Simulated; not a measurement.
# Te6Mo6Pt, r2SCAN: a self-consistent calculation at fixed positions

Program: an electronic-structure code (development build), plane waves with its own PAW datasets. The cell is disordered. It was generated, and needn't be a real material.

## Input

Lengths are in Å, energies in eV and positions fractional. Keys for the starting density, mixing and convergence are left out.

```yaml
crystal:
  lattice:
    - [7.503397, -1.168767, 0.985562]
    - [0.935542, 7.454661, -0.23544]
    - [0.359815, 0.138133, 6.26312]
  atoms:
    - { symbol: Te, position: [0.107954, 0.991008, 0.932823] }
    - { symbol: Te, position: [0.691759, 0.726097, 0.351717] }
    - { symbol: Mo, position: [0.566307, 0.050888, 0.617459] }
    - { symbol: Mo, position: [0.887864, 0.306259, 0.731362] }
    - { symbol: Pt, position: [0.95212, 0.013727, 0.395587] }
    - { symbol: Mo, position: [0.874298, 0.721794, 0.73981] }
    - { symbol: Mo, position: [0.020225, 0.530475, 0.117187] }
    - { symbol: Te, position: [0.711899, 0.012965, 0.036638] }
    - { symbol: Te, position: [0.378299, 0.401396, 0.679099] }
    - { symbol: Te, position: [0.273872, 0.758803, 0.577052] }
    - { symbol: Te, position: [0.338895, 0.047135, 0.256608] }
    - { symbol: Mo, position: [0.582063, 0.374988, 0.182797] }
    - { symbol: Mo, position: [0.409554, 0.703306, 7.6e-05] }
kpoints:
  mp_grid: { grid: [3, 3, 3], shift: [0.0, 0.0, 0.0] }
magnetization:
  spin_polarized: false
scf:
  occupations: { method: fermi_dirac }
  lower_state_search: "off"
hamiltonian:
  pseudopotentials: { kind: paw }
  xc: r2scan
basis:
  ecutwfc: 500
```

## Result

- Free energy: -84291.0693 eV per cell, -6483.9284 eV per atom (its zero depends on the PAW datasets)
- Energy extrapolated to zero smearing: -84290.7399 eV per cell
- Valence electrons: 198
- k-points at the start of the run: 14
- Spin: not polarised

Electrons near each atom are the smooth valence density's integral over a sphere (radii in Å: Te 1.40, Mo 1.40, Pt 1.40). The spheres may overlap, only waves up to 11 Å⁻¹ are summed, and the values aren't ionic charges.

| Atom | Electrons |
|---|---|
| Te 1 | 14.03 |
| Te 2 | 14.07 |
| Mo 3 | 12.19 |
| Mo 4 | 12.04 |
| Pt 5 | 16.80 |
| Mo 6 | 12.16 |
| Mo 7 | 12.03 |
| Te 8 | 14.10 |
| Te 9 | 13.98 |
| Te 10 | 14.05 |
| Te 11 | 14.12 |
| Mo 12 | 12.12 |
| Mo 13 | 12.18 |

Long-wave Fourier components of the smooth valence density, as its integral over the cell times exp(-iG·r), in electrons:

| h k l | d, Å | Re | Im |
|---|---|---|---|
| 1 0 0 | 7.526 | -3.90 | 6.85 |
| 0 1 0 | 7.513 | 26.4 | 16.4 |
| 0 0 1 | 6.171 | 1.15 | -0.17 |
| 1 -1 0 | 5.409 | 3.12 | -0.73 |
| 1 0 1 | 5.263 | 12.2 | 8.51 |
| 1 1 0 | 5.230 | 12.4 | 6.27 |
| 0 1 1 | 4.777 | -2.77 | -13.5 |
| 0 1 -1 | 4.760 | -6.65 | 7.94 |
| 1 0 -1 | 4.397 | -3.09 | -7.21 |
| 1 -1 1 | 4.352 | -17.6 | -8.83 |
| 1 1 1 | 4.270 | -9.21 | 4.55 |
| 1 -1 -1 | 3.832 | 0.63 | 10.4 |
| 2 0 0 | 3.763 | 5.29 | 18.2 |
| 1 1 -1 | 3.758 | 11.8 | -11.3 |

This state isn't known to be the ground state.
